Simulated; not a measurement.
# CBPd3, PBE: a self-consistent calculation at fixed positions

Program: an electronic-structure code (development build), plane waves with its own PAW datasets. The cell is a known structure type with other elements put in, at an estimated volume. It was generated, and needn't be a real material.

## Input

Lengths are in Å, energies in eV and positions fractional. Keys for the starting density, mixing and convergence are left out.

```yaml
crystal:
  lattice:
    - [3.743932, 0.0, 0.0]
    - [0.0, 3.743932, 0.0]
    - [0.0, 0.0, 3.743932]
  atoms:
    - { symbol: C, position: [0.0, 0.0, 0.0] }
    - { symbol: B, position: [0.5, 0.5, 0.5] }
    - { symbol: Pd, position: [0.0, 0.5, 0.5], spin: 1, spin_axis: [0.53442, 0.28988, 0.79396] }
    - { symbol: Pd, position: [0.5, 0.0, 0.5], spin: 1, spin_axis: [-0.12331, 0.06351, 0.99033] }
    - { symbol: Pd, position: [0.5, 0.5, 0.0], spin: 1, spin_axis: [0.52736, 0.83707, 0.14562] }
kpoints:
  mp_grid: { grid: [5, 5, 5], shift: [0.5, 0.5, 0.5] }
magnetization:
  noncollinear: true
  spin_orbit: false
scf:
  occupations: { method: fermi_dirac }
hamiltonian:
  pseudopotentials: { kind: paw }
  xc: pbe
basis:
  ecutwfc: 420
```

## Result

- Free energy: -21316.7363 eV per cell, -4263.3473 eV per atom (its zero depends on the PAW datasets)
- Energy extrapolated to zero smearing: -21316.6856 eV per cell
- Valence electrons: 61
- k-points at the start of the run: 27
- Spin: spinor wavefunctions, with every site's spin moment under 0.01 μB

Electrons near each atom are the smooth valence density's integral over a sphere (radii in Å: C 1.06, B 1.15, Pd 1.40). The spheres may overlap, only waves up to 11 Å⁻¹ are summed, and the values aren't ionic charges.

| Atom | Electrons |
|---|---|
| C 1 | 3.20 |
| B 2 | 4.98 |
| Pd 3 | 18.15 |
| Pd 4 | 18.15 |
| Pd 5 | 18.15 |

Long-wave Fourier components of the smooth valence density, as its integral over the cell times exp(-iG·r), in electrons:

| h k l | d, Å | Re | Im |
|---|---|---|---|
| 0 0 1 | 3.744 | -12.5 | 0.00 |
| 0 1 0 | 3.744 | -12.5 | 0.00 |
| 1 0 0 | 3.744 | -12.5 | 0.00 |
| 0 1 1 | 2.647 | -7.39 | 0.00 |
| 0 1 -1 | 2.647 | -7.39 | 0.00 |
| 1 0 1 | 2.647 | -7.39 | 0.00 |
| 1 0 -1 | 2.647 | -7.39 | 0.00 |
| 1 1 0 | 2.647 | -7.39 | 0.00 |
| 1 -1 0 | 2.647 | -7.39 | 0.00 |
| 1 1 1 | 2.162 | 25.3 | 0.00 |
| 1 1 -1 | 2.162 | 25.3 | 0.00 |
| 1 -1 1 | 2.162 | 25.3 | 0.00 |
| 1 -1 -1 | 2.162 | 25.3 | 0.00 |
| 0 0 2 | 1.872 | 21.3 | 0.00 |

This state isn't known to be the ground state.
